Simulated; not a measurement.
# Cl8Pa2, PBEsol: a self-consistent calculation at fixed positions

Program: an electronic-structure code (development build), plane waves with its own PAW datasets. The cell matches entry 4031206 of the Crystallography Open Database, at 0.991 times its volume per atom.

## Input

Lengths are in Å, energies in eV and positions fractional. Keys for the starting density, mixing and convergence are left out.

```yaml
crystal:
  lattice:
    - [-4.175584, 4.175584, 3.728965]
    - [4.175584, -4.175584, 3.728965]
    - [4.175584, 4.175584, -3.728965]
  atoms:
    - { symbol: Cl, position: [0.352, 0.795, 0.557] }
    - { symbol: Cl, position: [0.795, 0.738, 0.443] }
    - { symbol: Cl, position: [0.738, 0.795, 0.943] }
    - { symbol: Cl, position: [0.795, 0.352, 0.057] }
    - { symbol: Cl, position: [0.648, 0.205, 0.443] }
    - { symbol: Cl, position: [0.205, 0.648, 0.943] }
    - { symbol: Cl, position: [0.262, 0.205, 0.057] }
    - { symbol: Cl, position: [0.205, 0.262, 0.557] }
    - { symbol: Pa, position: [0.125, 0.875, 0.25] }
    - { symbol: Pa, position: [0.875, 0.125, 0.75] }
kpoints:
  mp_grid: { grid: [3, 3, 3], shift: [0.5, 0.5, 0.5] }
magnetization:
  spin_polarized: false
scf:
  occupations: { method: fermi_dirac, width: 0.0178 }
  lower_state_search: "off"
hamiltonian:
  pseudopotentials: { kind: paw }
  xc: pbesol
total_charge: -1
basis:
  ecutwfc: 420
```

## Result

- Free energy: -35430.3460 eV per cell, -3543.0346 eV per atom (its zero depends on the PAW datasets)
- Energy extrapolated to zero smearing: -35430.3172 eV per cell
- Valence electrons: 83
- k-points at the start of the run: 6
- Spin: not polarised

Electrons near each atom are the smooth valence density's integral over a sphere (radii in Å: Cl 1.28, Pa 1.40). The spheres may overlap, only waves up to 11 Å⁻¹ are summed, and the values aren't ionic charges.

| Atom | Electrons |
|---|---|
| Cl 1 | 6.28 |
| Cl 2 | 6.28 |
| Cl 3 | 6.28 |
| Cl 4 | 6.28 |
| Cl 5 | 6.28 |
| Cl 6 | 6.28 |
| Cl 7 | 6.28 |
| Cl 8 | 6.28 |
| Pa 9 | 9.80 |
| Pa 10 | 9.80 |

Long-wave Fourier components of the smooth valence density, as its integral over the cell times exp(-iG·r), in electrons:

| h k l | d, Å | Re | Im |
|---|---|---|---|
| 0 1 0 | 5.563 | 11.8 | 0.00 |
| 0 1 -1 | 5.563 | -11.8 | 0.00 |
| 1 0 0 | 5.563 | 11.8 | 0.00 |
| 1 0 -1 | 5.563 | 11.8 | 0.00 |
| 1 -1 -1 | 4.176 | 19.4 | 0.00 |
| 1 -1 1 | 4.176 | -19.4 | 0.00 |
| 0 1 1 | 3.339 | -0.79 | 0.00 |
| 1 -2 0 | 3.339 | 0.79 | 0.00 |
| 0 1 -2 | 3.339 | 0.79 | 0.00 |
| 1 0 1 | 3.339 | 0.79 | 0.00 |
| 1 0 -2 | 3.339 | 0.79 | 0.00 |
| 1 -2 1 | 3.339 | 0.79 | 0.00 |
| 2 -1 0 | 3.339 | 0.79 | 0.00 |
| 2 -1 -1 | 3.339 | -0.79 | 0.00 |

This state isn't known to be the ground state.
